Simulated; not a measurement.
# Li3CeSb2, a composed functional: a self-consistent calculation at fixed positions

Program: an electronic-structure code (development build), plane waves with its own PAW datasets. The cell is a known structure type with other elements put in, at an estimated volume. It was generated, and needn't be a real material.

## Input

Lengths are in Å, energies in eV and positions fractional. Keys for the starting density, mixing and convergence are left out.

```yaml
crystal:
  lattice:
    - [2.303274, 3.989385, 0.0]
    - [-2.303274, 3.989385, 0.0]
    - [0.0, 0.0, 7.361813]
  atoms:
    - { symbol: Li, position: [0.3333, 0.3334, 0.647] }
    - { symbol: Li, position: [0.6667, 0.6666, 0.353] }
    - { symbol: Li, position: [0.0, 0.0, 0.5] }
    - { symbol: Ce, position: [0.0, 0.0, 0.0] }
    - { symbol: Sb, position: [0.3333, 0.3334, 0.25328] }
    - { symbol: Sb, position: [0.6667, 0.6666, 0.74672] }
kpoints:
  mp_grid: { grid: [5, 5, 3], shift: [0.0, 0.0, 0.5] }
magnetization:
  spin_polarized: false
scf:
  occupations: { method: fermi_dirac }
  lower_state_search: "off"
hamiltonian:
  pseudopotentials: { kind: paw }
  xc:
    exchange: { pbe: { weight: 1.0, kappa: 0.555, mu: 0.1609 } }
    correlation: { pbe: { weight: 1.0, beta: 0.0362 } }
basis:
  ecutwfc: 420
```

## Result

- Free energy: -20031.4936 eV per cell, -3338.5823 eV per atom (its zero depends on the PAW datasets)
- Energy extrapolated to zero smearing: -20031.3350 eV per cell
- Valence electrons: 51
- k-points at the start of the run: 24
- Spin: not polarised

Electrons near each atom are the smooth valence density's integral over a sphere (radii in Å: Li 1.40, Ce 1.40, Sb 1.40). The spheres may overlap, only waves up to 11 Å⁻¹ are summed, and the values aren't ionic charges.

| Atom | Electrons |
|---|---|
| Li 1 | 2.77 |
| Li 2 | 2.77 |
| Li 3 | 2.52 |
| Ce 4 | 9.29 |
| Sb 5 | 13.25 |
| Sb 6 | 13.25 |

Long-wave Fourier components of the smooth valence density, as its integral over the cell times exp(-iG·r), in electrons:

| h k l | d, Å | Re | Im |
|---|---|---|---|
| 0 0 1 | 7.362 | 3.54 | 0.00 |
| 0 1 0 | 3.989 | -4.33 | 0.00 |
| 1 0 0 | 3.989 | -4.32 | 0.00 |
| 1 1 0 | 3.989 | -4.32 | 0.00 |
| 0 0 2 | 3.681 | -13.8 | 0.00 |
| 0 1 1 | 3.507 | -9.47 | 0.00 |
| 0 1 -1 | 3.507 | 19.8 | 0.00 |
| 1 0 1 | 3.507 | -9.48 | 0.00 |
| 1 0 -1 | 3.507 | 19.8 | 0.00 |
| 1 1 1 | 3.507 | 19.8 | 0.00 |
| 1 1 -1 | 3.507 | -9.48 | 0.00 |
| 0 1 2 | 2.705 | 11.7 | 0.00 |
| 0 1 -2 | 2.705 | 16.4 | 0.00 |
| 1 0 2 | 2.705 | 11.7 | 0.00 |

This state isn't known to be the ground state.
